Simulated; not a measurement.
# GaTh, a composed functional: a self-consistent calculation at fixed positions

Program: an electronic-structure code (development build), plane waves with its own PAW datasets. The cell is a crystal's, with a point defect. It was generated, and needn't be a real material.

## Input

Lengths are in Å, energies in eV and positions fractional. Keys for the starting density, mixing and convergence are left out.

```yaml
crystal:
  lattice:
    - [4.479706, 0.01311, 0.044717]
    - [-2.2285, 3.913005, 0.001426]
    - [0.042414, 0.02605, 4.258644]
  atoms:
    - { symbol: Ga, position: [0.710496, 0.351876, 0.476353] }
    - { symbol: Th, position: [0.04549, 0.064824, 0.01277] }
kpoints:
  mp_grid: { grid: [3, 3, 3], shift: [0, 0, 0] }
magnetization:
  spin_polarized: false
scf:
  occupations: { method: fermi_dirac }
hamiltonian:
  pseudopotentials: { kind: paw }
  xc:
    exchange: pbe
    correlation: pbe
    exx: { coeff: 0.348, omega: 0.235 }
basis:
  ecutwfc: 420
```

## Result

The hybrid ran on the mesh above. Its free energy and density were then corrected to a 5×5×4 mesh, by adding the change that a PBE run showed between the two meshes.

- Free energy: -17020.0440 eV per cell, -8510.0220 eV per atom (its zero depends on the PAW datasets)
- Valence electrons: 25
- k-points at the start of the run: 14
- Spin: not polarised

Electrons near each atom are the smooth valence density's integral over a sphere (radii in Å: Ga 1.40, Th 1.40). The spheres may overlap, only waves up to 11 Å⁻¹ are summed, and the values aren't ionic charges.

| Atom | Electrons |
|---|---|
| Ga 1 | 11.81 |
| Th 2 | 8.26 |

Long-wave Fourier components of the smooth valence density, as its integral over the cell times exp(-iG·r), in electrons:

| h k l | d, Å | Re | Im |
|---|---|---|---|
| 0 0 1 | 4.258 | -4.38 | -2.13 |
| 0 1 0 | 3.919 | -0.91 | -10.6 |
| 1 0 0 | 3.898 | 2.92 | 8.38 |
| 1 -1 0 | 3.880 | -0.90 | -7.26 |
| 1 0 1 | 2.909 | 6.65 | -9.31 |
| 0 1 1 | 2.901 | 7.16 | 6.17 |
| 1 -1 1 | 2.884 | 7.83 | 7.62 |
| 0 1 -1 | 2.866 | 9.37 | 5.06 |
| 1 -1 -1 | 2.852 | 9.69 | 6.40 |
| 1 0 -1 | 2.842 | 4.08 | -9.25 |
| 1 1 0 | 2.263 | 8.46 | -4.11 |
| 1 -2 0 | 2.251 | 9.11 | 0.61 |
| 2 -1 0 | 2.240 | 8.54 | -3.43 |
| 0 0 2 | 2.129 | 8.36 | 1.88 |

This state isn't known to be the ground state.
